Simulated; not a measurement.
# Al2O4H4, PBE: a self-consistent calculation at fixed positions

Program: an electronic-structure code (development build), plane waves with its own PAW datasets. The cell is a crystal's, with a point defect. It was generated, and needn't be a real material.

## Input

Lengths are in Å, energies in eV and positions fractional. Keys for the starting density, mixing and convergence are left out.

```yaml
crystal:
  lattice:
    - [2.971831, 0.003001, -0.001618]
    - [1.47953, -6.110366, 0.006972]
    - [0.002086, 0.004716, -3.760009]
  atoms:
    - { symbol: Al, position: [0.681686, 0.634786, 0.74598] }
    - { symbol: O, position: [0.324375, 0.363301, 0.251965] }
    - { symbol: Al, position: [0.285053, 0.420215, 0.745569] }
    - { symbol: O, position: [0.712156, 0.582116, 0.249029] }
    - { symbol: O, position: [0.08609, 0.834688, 0.75485] }
    - { symbol: O, position: [0.914452, 0.162552, 0.250172] }
    - { symbol: H, position: [0.019511, 0.964397, 0.610925] }
    - { symbol: H, position: [0.974544, 0.038606, 0.102926] }
    - { symbol: H, position: [0.976697, 0.032617, 0.390341] }
    - { symbol: H, position: [0.020755, 0.96466, 0.895782] }
kpoints:
  mp_grid: { grid: [6, 3, 5], shift: [0.0, 0.5, 0.0] }
magnetization:
  spin_polarized: false
scf:
  occupations: { method: fermi_dirac }
  lower_state_search: "off"
hamiltonian:
  pseudopotentials: { kind: paw }
  xc: pbe
basis:
  ecutwfc: 420
```

## Result

- Free energy: -3390.2290 eV per cell, -339.0229 eV per atom (its zero depends on the PAW datasets)
- Energy extrapolated to zero smearing: -3390.1529 eV per cell
- Valence electrons: 34
- k-points at the start of the run: 46
- Spin: not polarised

Electrons near each atom are the smooth valence density's integral over a sphere (radii in Å: Al 1.40, O 0.95, H 0.66). The spheres may overlap, only waves up to 11 Å⁻¹ are summed, and the values aren't ionic charges.

| Atom | Electrons |
|---|---|
| Al 1 | 3.90 |
| O 2 | 5.66 |
| Al 3 | 3.31 |
| O 4 | 5.68 |
| O 5 | 6.16 |
| O 6 | 6.03 |
| H 7 | 1.22 |
| H 8 | 1.31 |
| H 9 | 1.25 |
| H 10 | 1.25 |

Long-wave Fourier components of the smooth valence density, as its integral over the cell times exp(-iG·r), in electrons:

| h k l | d, Å | Re | Im |
|---|---|---|---|
| 0 1 0 | 6.112 | -2.91 | -0.96 |
| 0 0 1 | 3.760 | 0.09 | -7.97 |
| 0 1 -1 | 3.206 | 9.63 | -5.48 |
| 0 1 1 | 3.199 | -9.33 | 5.81 |
| 0 2 0 | 3.056 | 0.09 | 0.21 |
| 1 0 0 | 2.889 | 6.35 | 0.38 |
| 1 1 0 | 2.886 | 6.66 | -0.12 |
| 1 -1 0 | 2.403 | 8.05 | -1.82 |
| 1 2 0 | 2.399 | 8.45 | 1.49 |
| 0 2 -1 | 2.374 | 6.57 | 1.12 |
| 0 2 1 | 2.369 | -6.62 | -1.09 |
| 1 0 1 | 2.293 | 4.15 | 2.57 |
| 1 1 1 | 2.290 | -3.38 | 2.42 |
| 1 0 -1 | 2.289 | -3.88 | -2.55 |

This state isn't known to be the ground state.
